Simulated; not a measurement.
# Mn2Cr2Ge2, PBE with spin-orbit coupling: a self-consistent calculation at fixed positions

Program: an electronic-structure code (development build), plane waves with its own PAW datasets. The cell is a known structure type with other elements put in, at an estimated volume. It was generated, and needn't be a real material.

## Input

Lengths are in Å, energies in eV and positions fractional. Keys for the starting density, mixing and convergence are left out.

```yaml
crystal:
  lattice:
    - [3.837673, 0.0, 0.0]
    - [0.0, 3.837673, 0.0]
    - [0.0, 0.0, 6.71075]
  atoms:
    - { symbol: Mn, position: [0.0, 0.0, 0.0] }
    - { symbol: Mn, position: [0.5, 0.5, 0.0] }
    - { symbol: Cr, position: [0.0, 0.5, 0.168] }
    - { symbol: Cr, position: [0.5, 0.0, 0.832] }
    - { symbol: Ge, position: [0.0, 0.5, 0.688] }
    - { symbol: Ge, position: [0.5, 0.0, 0.312] }
kpoints:
  mp_grid: { grid: [5, 5, 3], shift: [0.0, 0.0, 0.5] }
magnetization:
  noncollinear: true
  spin_orbit: true
scf:
  occupations: { method: fermi_dirac, width: 0.0424 }
hamiltonian:
  pseudopotentials: { kind: paw_fr }
  xc: pbe
basis:
  ecutwfc: 420
```

## Result

- Free energy: -23141.2644 eV per cell, -3856.8774 eV per atom (its zero depends on the PAW datasets)
- Energy extrapolated to zero smearing: -23141.2483 eV per cell
- Valence electrons: 86
- k-points at the start of the run: 12
- Spin: spinor wavefunctions, with every site's spin moment under 0.01 μB

Electrons near each atom are the smooth valence density's integral over a sphere (radii in Å: Mn 1.40, Cr 1.40, Ge 1.40). The spheres may overlap, only waves up to 11 Å⁻¹ are summed, and the values aren't ionic charges.

| Atom | Electrons |
|---|---|
| Mn 1 | 15.33 |
| Mn 2 | 15.33 |
| Cr 3 | 13.89 |
| Cr 4 | 13.89 |
| Ge 5 | 12.69 |
| Ge 6 | 12.69 |

Long-wave Fourier components of the smooth valence density, as its integral over the cell times exp(-iG·r), in electrons:

| h k l | d, Å | Re | Im |
|---|---|---|---|
| 0 0 1 | 6.711 | 30.5 | 0.00 |
| 0 0 2 | 3.355 | -2.42 | 0.00 |
| 0 1 1 | 3.331 | 0.00 | -1.48 |
| 0 1 -1 | 3.331 | 0.00 | 1.48 |
| 1 0 1 | 3.331 | 0.00 | 1.48 |
| 1 0 -1 | 3.331 | 0.00 | -1.48 |
| 1 1 0 | 2.714 | -16.0 | 0.00 |
| 1 -1 0 | 2.714 | -16.0 | 0.00 |
| 0 1 2 | 2.526 | 0.00 | 26.5 |
| 0 1 -2 | 2.526 | 0.00 | -26.5 |
| 1 0 2 | 2.526 | 0.00 | -26.5 |
| 1 0 -2 | 2.526 | 0.00 | 26.5 |
| 1 1 1 | 2.516 | 16.7 | 0.00 |
| 1 1 -1 | 2.516 | 16.7 | 0.00 |

A later search on this cell and these settings reached a state 10.0 meV per atom lower, so the state above isn't the ground state.
